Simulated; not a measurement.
# K2TeCl6, HSE06: a self-consistent calculation at fixed positions

Program: an electronic-structure code (development build), plane waves with its own PAW datasets. The cell is a known structure type with other elements put in, at an estimated volume. It was generated, and needn't be a real material.

## Input

Lengths are in Å, energies in eV and positions fractional. Keys for the starting density, mixing and convergence are left out.

```yaml
crystal:
  lattice:
    - [0.0, 4.969927, 4.969927]
    - [4.969927, 0.0, 4.969927]
    - [4.969927, 4.969927, 0.0]
  atoms:
    - { symbol: K, position: [0.25, 0.25, 0.25] }
    - { symbol: K, position: [0.75, 0.75, 0.75] }
    - { symbol: Te, position: [0.0, 0.0, 0.0] }
    - { symbol: Cl, position: [0.76, 0.24, 0.24] }
    - { symbol: Cl, position: [0.24, 0.76, 0.24] }
    - { symbol: Cl, position: [0.24, 0.76, 0.76] }
    - { symbol: Cl, position: [0.76, 0.24, 0.76] }
    - { symbol: Cl, position: [0.24, 0.24, 0.76] }
    - { symbol: Cl, position: [0.76, 0.76, 0.24] }
kpoints:
  mp_grid: { grid: [2, 2, 2], shift: [0, 0, 0] }
magnetization:
  spin_polarized: false
scf:
  occupations: { method: fermi_dirac }
hamiltonian:
  pseudopotentials: { kind: paw }
  xc: hse06
total_charge: -1
basis:
  ecutwfc: 420
```

## Result

The hybrid ran on the mesh above. Its free energy and density were then corrected to a 3×3×3 mesh, by adding the change that a PBE run showed between the two meshes.

- Free energy: -16545.2544 eV per cell, -1838.3616 eV per atom (its zero depends on the PAW datasets)
- Valence electrons: 77
- k-points at the start of the run: 3
- Spin: not polarised

Electrons near each atom are the smooth valence density's integral over a sphere (radii in Å: K 1.40, Te 1.40, Cl 1.28). The spheres may overlap, only waves up to 11 Å⁻¹ are summed, and the values aren't ionic charges.

| Atom | Electrons |
|---|---|
| K 1 | 7.79 |
| K 2 | 7.79 |
| Te 3 | 14.46 |
| Cl 4 | 6.34 |
| Cl 5 | 6.34 |
| Cl 6 | 6.34 |
| Cl 7 | 6.34 |
| Cl 8 | 6.34 |
| Cl 9 | 6.34 |

Long-wave Fourier components of the smooth valence density, as its integral over the cell times exp(-iG·r), in electrons:

| h k l | d, Å | Re | Im |
|---|---|---|---|
| 0 0 1 | 5.739 | 15.4 | 0.00 |
| 0 1 0 | 5.739 | 15.4 | 0.00 |
| 1 0 0 | 5.739 | 15.4 | 0.00 |
| 1 1 1 | 5.739 | 15.4 | 0.00 |
| 0 1 1 | 4.970 | 10.1 | 0.00 |
| 1 0 1 | 4.970 | 10.1 | 0.00 |
| 1 1 0 | 4.970 | 10.1 | 0.00 |
| 0 1 -1 | 3.514 | 13.4 | 0.00 |
| 1 0 -1 | 3.514 | 13.4 | 0.00 |
| 1 1 2 | 3.514 | 13.4 | 0.00 |
| 1 2 1 | 3.514 | 13.4 | 0.00 |
| 1 -1 0 | 3.514 | 13.4 | 0.00 |
| 2 1 1 | 3.514 | 13.4 | 0.00 |
| 0 1 2 | 2.997 | 8.81 | 0.00 |

This state isn't known to be the ground state.
